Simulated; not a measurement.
# Ru4Sr2, PBE: a self-consistent calculation at fixed positions

Program: an electronic-structure code (development build), plane waves with its own PAW datasets. The cell is a known structure type with other elements put in, then strained and with its atoms displaced. It was generated, and needn't be a real material.

## Input

Lengths are in Å, energies in eV and positions fractional. Keys for the starting density, mixing and convergence are left out.

```yaml
crystal:
  lattice:
    - [0.011089, 3.859487, 3.880584]
    - [3.880643, 0.000967, 3.890706]
    - [3.885003, 3.87397, -0.003394]
  atoms:
    - { symbol: Ru, position: [0.647459, 0.619577, 0.629207] }
    - { symbol: Ru, position: [0.107632, 0.639351, 0.630348] }
    - { symbol: Ru, position: [0.639999, 0.627578, 0.133252] }
    - { symbol: Ru, position: [0.627844, 0.148594, 0.6102] }
    - { symbol: Sr, position: [0.991252, 0.019582, 0.971312] }
    - { symbol: Sr, position: [0.239426, 0.259666, 0.249576] }
kpoints:
  mp_grid: { grid: [4, 4, 4], shift: [0.5, 0.0, 0.5] }
magnetization:
  spin_polarized: false
scf:
  occupations: { method: cold, width: 0.0312 }
  lower_state_search: "off"
hamiltonian:
  pseudopotentials: { kind: paw }
  xc: pbe
basis:
  ecutwfc: 420
```

## Result

- Free energy: -30600.6129 eV per cell, -5100.1021 eV per atom (its zero depends on the PAW datasets)
- Energy extrapolated to zero smearing: -30600.6126 eV per cell
- Valence electrons: 84
- k-points at the start of the run: 32
- Spin: not polarised

Electrons near each atom are the smooth valence density's integral over a sphere (radii in Å: Ru 1.40, Sr 1.40). The spheres may overlap, only waves up to 11 Å⁻¹ are summed, and the values aren't ionic charges.

| Atom | Electrons |
|---|---|
| Ru 1 | 15.09 |
| Ru 2 | 15.09 |
| Ru 3 | 15.07 |
| Ru 4 | 15.08 |
| Sr 5 | 8.25 |
| Sr 6 | 8.24 |

Long-wave Fourier components of the smooth valence density, as its integral over the cell times exp(-iG·r), in electrons:

| h k l | d, Å | Re | Im |
|---|---|---|---|
| 0 0 1 | 4.485 | -11.9 | 11.5 |
| 1 1 1 | 4.480 | -12.1 | -9.17 |
| 0 1 0 | 4.479 | -12.2 | 9.59 |
| 1 0 0 | 4.463 | -7.28 | 14.6 |
| 1 1 0 | 3.887 | -0.84 | -0.48 |
| 0 1 1 | 3.877 | 0.09 | 0.75 |
| 1 0 1 | 3.866 | -0.41 | 1.02 |
| 1 2 1 | 2.748 | 8.19 | 0.12 |
| 0 1 -1 | 2.746 | 8.18 | 0.35 |
| 1 1 2 | 2.743 | 8.28 | 4.27 |
| 1 0 -1 | 2.743 | 8.09 | -3.17 |
| 2 1 1 | 2.736 | 8.05 | -0.51 |
| 1 -1 0 | 2.732 | 8.08 | -3.91 |
| 1 2 0 | 2.345 | 15.7 | 10.4 |

This state isn't known to be the ground state.
